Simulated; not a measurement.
# Te3NiCa, r2SCAN +U: a self-consistent calculation at fixed positions

Program: an electronic-structure code (development build), plane waves with its own PAW datasets. The cell is a known structure type with other elements put in, at an estimated volume. It was generated, and needn't be a real material.

## Input

Lengths are in Å, energies in eV and positions fractional. Keys for the starting density, mixing and convergence are left out.

```yaml
crystal:
  lattice:
    - [0.0, 4.910584, 0.0]
    - [4.910584, 0.0, 0.0]
    - [2.455292, 2.455292, -5.635776]
  atoms:
    - { symbol: Te, position: [0.75, 0.25, 0.5] }
    - { symbol: Te, position: [0.25, 0.75, 0.5] }
    - { symbol: Te, position: [0.429, 0.429, 0.142] }
    - { symbol: Ni, position: [0.659, 0.659, 0.682] }
    - { symbol: Ca, position: [0.0, 0.0, 0.0] }
kpoints:
  mp_grid: { grid: [4, 4, 3], shift: [0.0, 0.0, 0.5] }
magnetization:
  spin_polarized: false
scf:
  occupations: { method: fermi_dirac }
  lower_state_search: "off"
hamiltonian:
  pseudopotentials: { kind: paw }
  xc: r2scan
  hubbard:
    projectors: all-electron-ortho-atomic
    sites: [{ species: Ni, l: d, u_eff: 6.61 }]
basis:
  ecutwfc: 500
```

## Result

- Free energy: -28650.1828 eV per cell, -5730.0366 eV per atom (its zero depends on the PAW datasets)
- Energy extrapolated to zero smearing: -28650.1155 eV per cell
- Valence electrons: 76
- k-points at the start of the run: 17
- Spin: not polarised

Electrons near each atom are the smooth valence density's integral over a sphere (radii in Å: Te 1.40, Ni 1.38, Ca 1.40). The spheres may overlap, only waves up to 11 Å⁻¹ are summed, and the values aren't ionic charges.

| Atom | Electrons |
|---|---|
| Te 1 | 14.07 |
| Te 2 | 14.07 |
| Te 3 | 14.13 |
| Ni 4 | 17.66 |
| Ca 5 | 8.22 |

Eigenvalues of the Hubbard occupation matrices (for one spin):

- Ni 4 3d: 0.81 0.91 0.95 0.95 0.97

Long-wave Fourier components of the smooth valence density, as its integral over the cell times exp(-iG·r), in electrons:

| h k l | d, Å | Re | Im |
|---|---|---|---|
| 0 0 1 | 5.636 | -17.3 | 4.65 |
| 0 1 0 | 4.502 | -12.5 | 8.01 |
| 0 1 1 | 4.502 | -12.5 | -8.01 |
| 1 0 0 | 4.502 | -12.5 | 8.01 |
| 1 0 1 | 4.502 | -12.5 | -8.01 |
| 1 1 1 | 3.472 | 10.2 | 0.00 |
| 1 -1 0 | 3.472 | 10.2 | 0.00 |
| 0 1 2 | 2.984 | 16.9 | 7.13 |
| 0 1 -1 | 2.984 | 16.9 | -7.13 |
| 1 0 2 | 2.984 | 16.9 | 7.13 |
| 1 0 -1 | 2.984 | 16.9 | -7.13 |
| 1 1 0 | 2.956 | 24.1 | -5.24 |
| 1 1 2 | 2.956 | 24.1 | 5.24 |
| 1 -1 1 | 2.956 | 24.1 | 5.24 |

This state isn't known to be the ground state.
